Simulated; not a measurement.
# SnCoS4Cu2, PBE: a self-consistent calculation at fixed positions

Program: an electronic-structure code (development build), plane waves with its own PAW datasets. The cell is strained, with displaced atoms. It was generated, and needn't be a real material.

## Input

Lengths are in Å, energies in eV and positions fractional. Keys for the starting density, mixing and convergence are left out.

```yaml
crystal:
  lattice:
    - [-0.002172, 5.389533, -0.018263]
    - [5.435904, -0.002172, -0.005067]
    - [2.721932, 2.711939, -5.415627]
  atoms:
    - { symbol: Sn, position: [0.511922, 0.52091, 0.974874] }
    - { symbol: Co, position: [0.991277, 0.995741, 0.021414], spin: 3, spin_axis: [0.31791, 0.70484, -0.63414] }
    - { symbol: S, position: [0.420601, 0.367588, 0.71951] }
    - { symbol: S, position: [0.644746, 0.127821, 0.250498] }
    - { symbol: S, position: [0.865337, 0.894399, 0.736428] }
    - { symbol: S, position: [0.076342, 0.638822, 0.261489] }
    - { symbol: Cu, position: [0.73722, 0.220076, 0.49831], spin: 1, spin_axis: [-0.44775, 0.09999, 0.88855] }
    - { symbol: Cu, position: [0.276493, 0.762082, 0.469283], spin: 1, spin_axis: [0.31791, 0.70484, -0.63414] }
kpoints:
  mp_grid: { grid: [4, 4, 4], shift: [0.5, 0.0, 0.5] }
magnetization:
  noncollinear: true
  spin_orbit: false
scf:
  occupations: { method: gaussian, width: 0.2703 }
hamiltonian:
  pseudopotentials: { kind: paw }
  xc: pbe
basis:
  ecutwfc: 420
```

## Result

- Free energy: -28010.5260 eV per cell, -3501.3157 eV per atom (its zero depends on the PAW datasets)
- Energy extrapolated to zero smearing: -28010.4787 eV per cell
- Valence electrons: 93
- k-points at the start of the run: 32
- Spin: spinor wavefunctions
- Total spin moment of the cell: about (0.9, 2.0, -1.8) μB

Electrons near each atom are the smooth valence density's integral over a sphere (radii in Å: Sn 1.40, Co 1.39, S 1.32, Cu 1.40). The spheres may overlap, only waves up to 11 Å⁻¹ are summed, and the values aren't ionic charges. The spin moments are the program's own, under a smooth weight round each atom that overlaps its neighbours', so an atom can show some of a neighbour's spin and they needn't add up to the total.

| Atom | Electrons | Spin moment (x, y, z), μB |
|---|---|---|
| Sn 1 | 12.40 | 0.00, 0.01, -0.01 |
| Co 2 | 16.58 | 0.63, 1.42, -1.25 |
| S 3 | 5.50 | 0.03, 0.06, -0.05 |
| S 4 | 5.57 | 0.03, 0.07, -0.06 |
| S 5 | 5.55 | 0.02, 0.05, -0.05 |
| S 6 | 5.45 | 0.04, 0.09, -0.08 |
| Cu 7 | 19.14 | 0.03, 0.07, -0.06 |
| Cu 8 | 18.51 | 0.03, 0.07, -0.06 |

Long-wave Fourier components of the smooth valence density, as its integral over the cell times exp(-iG·r), in electrons:

| h k l | d, Å | Re | Im |
|---|---|---|---|
| 0 0 1 | 5.404 | -9.57 | -3.86 |
| 0 1 1 | 4.860 | 3.71 | -1.66 |
| 0 1 0 | 4.853 | 9.26 | 1.77 |
| 1 0 1 | 4.836 | 5.51 | -3.84 |
| 1 0 0 | 4.810 | 0.10 | 4.40 |
| 1 -1 0 | 3.829 | -8.26 | 2.56 |
| 1 1 1 | 3.826 | -7.95 | -4.72 |
| 1 1 2 | 3.131 | 50.3 | -6.33 |
| 1 -1 1 | 3.129 | 49.4 | 11.5 |
| 1 -1 -1 | 3.119 | 49.6 | -15.2 |
| 1 1 0 | 3.113 | 50.1 | 10.7 |
| 0 1 2 | 3.006 | 1.54 | -4.68 |
| 1 0 2 | 3.005 | 5.86 | -5.15 |
| 0 1 -1 | 3.000 | -1.93 | 4.55 |

This state isn't known to be the ground state.
